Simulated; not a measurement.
# F4Au2Al2, revPBE with spin-orbit coupling: a self-consistent calculation at fixed positions

Program: an electronic-structure code (development build), plane waves with its own PAW datasets. The cell is a known structure type with other elements put in, at an estimated volume. It was generated, and needn't be a real material.

## Input

Lengths are in Å, energies in eV and positions fractional. Keys for the starting density, mixing and convergence are left out.

```yaml
crystal:
  lattice:
    - [2.99866, 0.0, 0.0]
    - [-1.49933, 2.596917, 0.0]
    - [0.0, 0.0, 12.841193]
  atoms:
    - { symbol: F, position: [0.3333, 0.6667, 0.075] }
    - { symbol: F, position: [0.6666, 0.3333, 0.575] }
    - { symbol: F, position: [0.3333, 0.6667, 0.425] }
    - { symbol: F, position: [0.6667, 0.3334, 0.925] }
    - { symbol: Au, position: [0.3333, 0.6667, 0.25] }
    - { symbol: Au, position: [0.6666, 0.3333, 0.75] }
    - { symbol: Al, position: [0.0, 0.0, 0.0] }
    - { symbol: Al, position: [0.0, 0.0, 0.5] }
kpoints:
  mp_grid: { grid: [7, 7, 2], shift: [0.0, 0.0, 0.5] }
magnetization:
  noncollinear: true
  spin_orbit: true
scf:
  occupations: { method: fermi_dirac }
hamiltonian:
  pseudopotentials: { kind: paw_fr }
  xc: revpbe
basis:
  ecutwfc: 420
```

## Result

- Free energy: -30708.7677 eV per cell, -3838.5960 eV per atom (its zero depends on the PAW datasets)
- Energy extrapolated to zero smearing: -30708.7484 eV per cell
- Valence electrons: 72
- k-points at the start of the run: 49
- Spin: spinor wavefunctions, with every site's spin moment under 0.01 μB

Electrons near each atom are the smooth valence density's integral over a sphere (radii in Å: F 0.96, Au 1.40, Al 1.40). The spheres may overlap, only waves up to 11 Å⁻¹ are summed, and the values aren't ionic charges.

| Atom | Electrons |
|---|---|
| F 1 | 6.80 |
| F 2 | 6.80 |
| F 3 | 6.80 |
| F 4 | 6.80 |
| Au 5 | 17.83 |
| Au 6 | 17.83 |
| Al 7 | 2.87 |
| Al 8 | 2.87 |

Long-wave Fourier components of the smooth valence density, as its integral over the cell times exp(-iG·r), in electrons:

| h k l | d, Å | Re | Im |
|---|---|---|---|
| 0 0 2 | 6.421 | -14.9 | 0.00 |
| 0 0 4 | 3.210 | 19.3 | 0.00 |
| 0 1 0 | 2.597 | -19.7 | 0.00 |
| 1 0 0 | 2.597 | -19.7 | 0.00 |
| 1 -1 0 | 2.597 | -19.7 | -0.01 |
| 0 1 1 | 2.545 | 24.8 | 0.00 |
| 0 1 -1 | 2.545 | -24.8 | 0.00 |
| 1 0 1 | 2.545 | -24.8 | -0.01 |
| 1 0 -1 | 2.545 | 24.8 | 0.01 |
| 1 -1 1 | 2.545 | 24.8 | 0.01 |
| 1 -1 -1 | 2.545 | -24.8 | -0.01 |
| 0 1 2 | 2.408 | 3.79 | 0.00 |
| 0 1 -2 | 2.408 | 3.79 | 0.00 |
| 1 0 2 | 2.408 | 3.79 | 0.00 |

This state isn't known to be the ground state.
